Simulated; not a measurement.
# Zn2Al4O8, PBE: a self-consistent calculation at fixed positions

Program: an electronic-structure code (development build), plane waves with its own PAW datasets. The cell is a slab in vacuum. It was generated, and needn't be a real material.

## Input

Lengths are in Å, energies in eV and positions fractional. Keys for the starting density, mixing and convergence are left out.

```yaml
crystal:
  lattice:
    - [5.785432, 0.0, 0.0]
    - [-0.072226, -7.952281, 0.0]
    - [0.0, 0.0, 10.632932]
  atoms:
    - { symbol: Zn, position: [0.364006, 0.238804, 0.059027] }
    - { symbol: Zn, position: [0.856273, 0.98489, 0.057921] }
    - { symbol: Al, position: [0.116486, 0.608406, 0.061281] }
    - { symbol: Al, position: [0.862914, 0.360805, 0.193571] }
    - { symbol: Al, position: [0.363433, 0.859963, 0.194491] }
    - { symbol: Al, position: [0.606049, 0.610758, 0.060302] }
    - { symbol: O, position: [0.643183, 0.377149, 0.05866] }
    - { symbol: O, position: [0.362031, 0.625519, 0.179471] }
    - { symbol: O, position: [0.862743, 0.60049, 0.178377] }
    - { symbol: O, position: [0.143327, 0.847134, 0.061873] }
    - { symbol: O, position: [0.369261, 0.103173, 0.209646] }
    - { symbol: O, position: [0.576499, 0.844972, 0.059994] }
    - { symbol: O, position: [0.08134, 0.375187, 0.058361] }
    - { symbol: O, position: [0.862824, 0.127945, 0.20834] }
kpoints:
  mp_grid: { grid: [3, 3, 1], shift: [0.5, 0.0, 0.0] }
magnetization:
  spin_polarized: false
scf:
  occupations: { method: fermi_dirac }
  lower_state_search: "off"
hamiltonian:
  pseudopotentials: { kind: paw }
  xc: pbe
basis:
  ecutwfc: 420
```

## Result

- Free energy: -13330.0267 eV per cell, -952.1448 eV per atom (its zero depends on the PAW datasets)
- Energy extrapolated to zero smearing: -13329.9856 eV per cell
- Valence electrons: 84
- k-points at the start of the run: 5
- Spin: not polarised

Electrons near each atom are the smooth valence density's integral over a sphere (radii in Å: Zn 1.40, Al 1.40, O 0.95). The spheres may overlap, only waves up to 11 Å⁻¹ are summed, and the values aren't ionic charges.

| Atom | Electrons |
|---|---|
| Zn 1 | 11.55 |
| Zn 2 | 11.44 |
| Al 3 | 3.16 |
| Al 4 | 2.97 |
| Al 5 | 2.97 |
| Al 6 | 3.16 |
| O 7 | 5.72 |
| O 8 | 5.77 |
| O 9 | 5.74 |
| O 10 | 5.70 |
| O 11 | 5.53 |
| O 12 | 5.73 |
| O 13 | 5.72 |
| O 14 | 5.56 |

Long-wave Fourier components of the smooth valence density, as its integral over the cell times exp(-iG·r), in electrons:

| h k l | d, Å | Re | Im |
|---|---|---|---|
| 0 0 1 | 10.633 | 58.1 | -46.0 |
| 0 1 0 | 7.952 | 6.81 | -6.12 |
| 0 1 1 | 6.368 | 2.14 | -7.27 |
| 0 1 -1 | 6.368 | 7.47 | -1.26 |
| 1 0 0 | 5.785 | -0.69 | 0.22 |
| 0 0 2 | 5.316 | 14.9 | -48.0 |
| 1 0 1 | 5.082 | -0.43 | 0.57 |
| 1 0 -1 | 5.082 | -0.50 | -0.16 |
| 1 -1 0 | 4.699 | 5.26 | 0.30 |
| 1 1 0 | 4.658 | -1.07 | 6.08 |
| 0 1 2 | 4.420 | 1.52 | -5.02 |
| 0 1 -2 | 4.420 | 5.05 | -0.64 |
| 1 -1 1 | 4.298 | 7.15 | 0.55 |
| 1 -1 -1 | 4.298 | 7.10 | 0.05 |

This state isn't known to be the ground state.
